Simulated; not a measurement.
# Pr2O2Br2, PBE: a self-consistent calculation at fixed positions

Program: an electronic-structure code (development build), plane waves with its own PAW datasets. The cell is strained, with displaced atoms. It was generated, and needn't be a real material.

## Input

Lengths are in Å, energies in eV and positions fractional. Keys for the starting density, mixing and convergence are left out.

```yaml
crystal:
  lattice:
    - [3.917454, 0.071718, -0.058845]
    - [0.071718, 3.914672, 0.0012]
    - [-0.108035, 0.002203, 7.493372]
  atoms:
    - { symbol: Pr, position: [0.25193, 0.264179, 0.164818] }
    - { symbol: Pr, position: [0.752755, 0.754845, 0.857005] }
    - { symbol: O, position: [0.765069, 0.253746, 0.989801] }
    - { symbol: O, position: [0.236626, 0.762203, 0.021581] }
    - { symbol: Br, position: [0.260686, 0.252649, 0.629167] }
    - { symbol: Br, position: [0.740066, 0.741614, 0.35914] }
kpoints:
  mp_grid: { grid: [5, 5, 3], shift: [0.0, 0.0, 0.0] }
magnetization:
  spin_polarized: false
scf:
  occupations: { method: fermi_dirac }
  lower_state_search: "off"
hamiltonian:
  pseudopotentials: { kind: paw }
  xc: pbe
basis:
  ecutwfc: 420
```

## Result

- Free energy: -20580.7913 eV per cell, -3430.1319 eV per atom (its zero depends on the PAW datasets)
- Energy extrapolated to zero smearing: -20580.3491 eV per cell
- Valence electrons: 52
- k-points at the start of the run: 38
- Spin: not polarised

Electrons near each atom are the smooth valence density's integral over a sphere (radii in Å: Pr 1.40, O 0.95, Br 1.40). The spheres may overlap, only waves up to 11 Å⁻¹ are summed, and the values aren't ionic charges.

| Atom | Electrons |
|---|---|
| Pr 1 | 10.60 |
| Pr 2 | 10.64 |
| O 3 | 5.77 |
| O 4 | 5.77 |
| Br 5 | 6.13 |
| Br 6 | 6.16 |

Long-wave Fourier components of the smooth valence density, as its integral over the cell times exp(-iG·r), in electrons:

| h k l | d, Å | Re | Im |
|---|---|---|---|
| 0 0 1 | 7.491 | 16.0 | -1.56 |
| 1 0 0 | 3.914 | 0.40 | -0.01 |
| 0 1 0 | 3.913 | -0.47 | 0.00 |
| 0 0 2 | 3.745 | 3.76 | -0.10 |
| 1 0 -1 | 3.512 | 7.90 | 0.88 |
| 0 1 1 | 3.470 | -4.35 | 1.67 |
| 0 1 -1 | 3.466 | 4.81 | 0.20 |
| 1 0 1 | 3.428 | -5.33 | 1.12 |
| 1 1 0 | 2.819 | -6.62 | 0.20 |
| 1 0 -2 | 2.747 | 16.5 | 0.94 |
| 1 -1 0 | 2.718 | 5.93 | -0.04 |
| 0 1 2 | 2.708 | -11.5 | 1.11 |
| 0 1 -2 | 2.704 | 12.3 | 0.43 |
| 1 0 2 | 2.667 | -14.1 | 1.10 |

This state isn't known to be the ground state.
